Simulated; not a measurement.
# NiMn, PBEsol: a self-consistent calculation at fixed positions

Program: an electronic-structure code (development build), plane waves with its own PAW datasets. The cell is a known structure type with other elements put in, at an estimated volume. It was generated, and needn't be a real material.

## Input

Lengths are in Å, energies in eV and positions fractional. Keys for the starting density, mixing and convergence are left out.

```yaml
crystal:
  lattice:
    - [2.93176847, 0.0, 0.0]
    - [0.0, 2.93176847, 0.0]
    - [0.0, 0.0, 2.93176847]
  atoms:
    - { symbol: Ni, position: [0.0, 0.0, 0.0], spin: 1.41, spin_axis: [0.0, 0.0, 1.0] }
    - { symbol: Mn, position: [0.5, 0.5, 0.5], spin: 3.16, spin_axis: [0.86603, 0.0, -0.5] }
kpoints:
  mp_grid: { grid: [6, 6, 6], shift: [0.0, 0.0, 0.0] }
magnetization:
  noncollinear: true
  spin_orbit: false
scf:
  occupations: { method: cold, width: 0.2935 }
hamiltonian:
  pseudopotentials: { kind: paw }
  xc: pbesol
basis:
  ecutwfc: 420
```

## Result

The moments were held by a constraint that the input above leaves out: spin_locking {"lock_directions": true}.

- Free energy: -9673.3193 eV per cell, -4836.6597 eV per atom (its zero depends on the PAW datasets)
- Energy extrapolated to zero smearing: -9673.3231 eV per cell
- Valence electrons: 33
- k-points at the start of the run: 20
- Spin: spinor wavefunctions
- Total spin moment of the cell: about (3.2, 0.0, -1.9) μB

Electrons near each atom are the smooth valence density's integral over a sphere (radii in Å: Ni 1.38, Mn 1.40). The spheres may overlap, only waves up to 11 Å⁻¹ are summed, and the values aren't ionic charges. The spin moments are the program's own, under a smooth weight round each atom that overlaps its neighbours', so an atom can show some of a neighbour's spin and they needn't add up to the total.

| Atom | Electrons | Spin moment (x, y, z), μB |
|---|---|---|
| Ni 1 | 17.87 | 0.10, 0.00, -0.06 |
| Mn 2 | 14.61 | 2.91, 0.00, -1.68 |

Long-wave Fourier components of the smooth valence density, as its integral over the cell times exp(-iG·r), in electrons:

| h k l | d, Å | Re | Im |
|---|---|---|---|
| 0 0 1 | 2.932 | 3.26 | 0.00 |
| 0 1 0 | 2.932 | 3.26 | 0.00 |
| 1 0 0 | 2.932 | 3.26 | 0.00 |
| 0 1 1 | 2.073 | 18.5 | 0.00 |
| 0 1 -1 | 2.073 | 18.5 | 0.00 |
| 1 0 1 | 2.073 | 18.5 | 0.00 |
| 1 0 -1 | 2.073 | 18.5 | 0.00 |
| 1 1 0 | 2.073 | 18.5 | 0.00 |
| 1 -1 0 | 2.073 | 18.5 | 0.00 |
| 1 1 1 | 1.693 | 2.72 | 0.00 |
| 1 1 -1 | 1.693 | 2.72 | 0.00 |
| 1 -1 1 | 1.693 | 2.72 | 0.00 |
| 1 -1 -1 | 1.693 | 2.72 | 0.00 |
| 0 0 2 | 1.466 | 12.6 | 0.00 |
